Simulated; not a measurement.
# S7KGe2In, PBE: a self-consistent calculation at fixed positions

Program: an electronic-structure code (development build), plane waves with its own PAW datasets. The cell is a known structure type with other elements put in, then strained and with its atoms displaced. It was generated, and needn't be a real material.

## Input

Lengths are in Å, energies in eV and positions fractional. Keys for the starting density, mixing and convergence are left out.

```yaml
crystal:
  lattice:
    - [4.221226, 4.814959, 0.007385]
    - [4.126839, -4.732103, -0.043031]
    - [0.958102, -0.022297, -6.042669]
  atoms:
    - { symbol: S, position: [0.721882, 0.63754, 0.309035] }
    - { symbol: S, position: [0.372654, 0.284741, 0.709967] }
    - { symbol: S, position: [0.902648, 0.527472, 0.821072] }
    - { symbol: S, position: [0.47752, 0.098016, 0.159298] }
    - { symbol: K, position: [0.925796, 0.087743, 0.516512] }
    - { symbol: Ge, position: [0.945057, 0.647396, 0.102775] }
    - { symbol: Ge, position: [0.351368, 0.033104, 0.917668] }
    - { symbol: In, position: [0.501731, 0.512108, 0.993061] }
    - { symbol: S, position: [0.043609, 0.95558, 0.000146] }
    - { symbol: S, position: [0.180362, 0.538668, 0.248444] }
    - { symbol: S, position: [0.473038, 0.810651, 0.753719] }
kpoints:
  mp_grid: { grid: [3, 3, 3], shift: [0.5, 0.5, 0.0] }
magnetization:
  spin_polarized: false
scf:
  occupations: { method: fermi_dirac }
  lower_state_search: "off"
hamiltonian:
  pseudopotentials: { kind: paw }
  xc: pbe
basis:
  ecutwfc: 420
```

## Result

- Free energy: -22033.8462 eV per cell, -2003.0769 eV per atom (its zero depends on the PAW datasets)
- Energy extrapolated to zero smearing: -22033.6878 eV per cell
- Valence electrons: 92
- k-points at the start of the run: 14
- Spin: not polarised

Electrons near each atom are the smooth valence density's integral over a sphere (radii in Å: S 1.32, K 1.40, Ge 1.40, In 1.40). The spheres may overlap, only waves up to 11 Å⁻¹ are summed, and the values aren't ionic charges.

| Atom | Electrons |
|---|---|
| S 1 | 5.88 |
| S 2 | 5.72 |
| S 3 | 5.51 |
| S 4 | 5.81 |
| K 5 | 7.82 |
| Ge 6 | 15.19 |
| Ge 7 | 15.28 |
| In 8 | 11.69 |
| S 9 | 6.00 |
| S 10 | 5.61 |
| S 11 | 5.68 |

Long-wave Fourier components of the smooth valence density, as its integral over the cell times exp(-iG·r), in electrons:

| h k l | d, Å | Re | Im |
|---|---|---|---|
| 1 0 0 | 6.303 | -3.26 | -5.57 |
| 0 1 0 | 6.172 | -3.27 | 8.40 |
| 0 0 1 | 6.038 | 31.2 | 0.39 |
| 1 -1 0 | 4.773 | 5.15 | -21.1 |
| 1 0 1 | 4.638 | -1.22 | -20.4 |
| 0 1 1 | 4.621 | 2.65 | 20.3 |
| 1 0 -1 | 4.128 | -15.7 | 2.22 |
| 1 1 0 | 4.119 | -11.4 | -2.20 |
| 0 1 -1 | 4.065 | -13.6 | -1.05 |
| 1 -1 -1 | 3.764 | -0.22 | -25.0 |
| 1 -1 1 | 3.725 | -3.92 | -23.4 |
| 1 1 1 | 3.691 | 1.81 | 1.06 |
| 1 1 -1 | 3.173 | -19.0 | -3.45 |
| 2 0 0 | 3.152 | 19.8 | 22.4 |

This state isn't known to be the ground state.
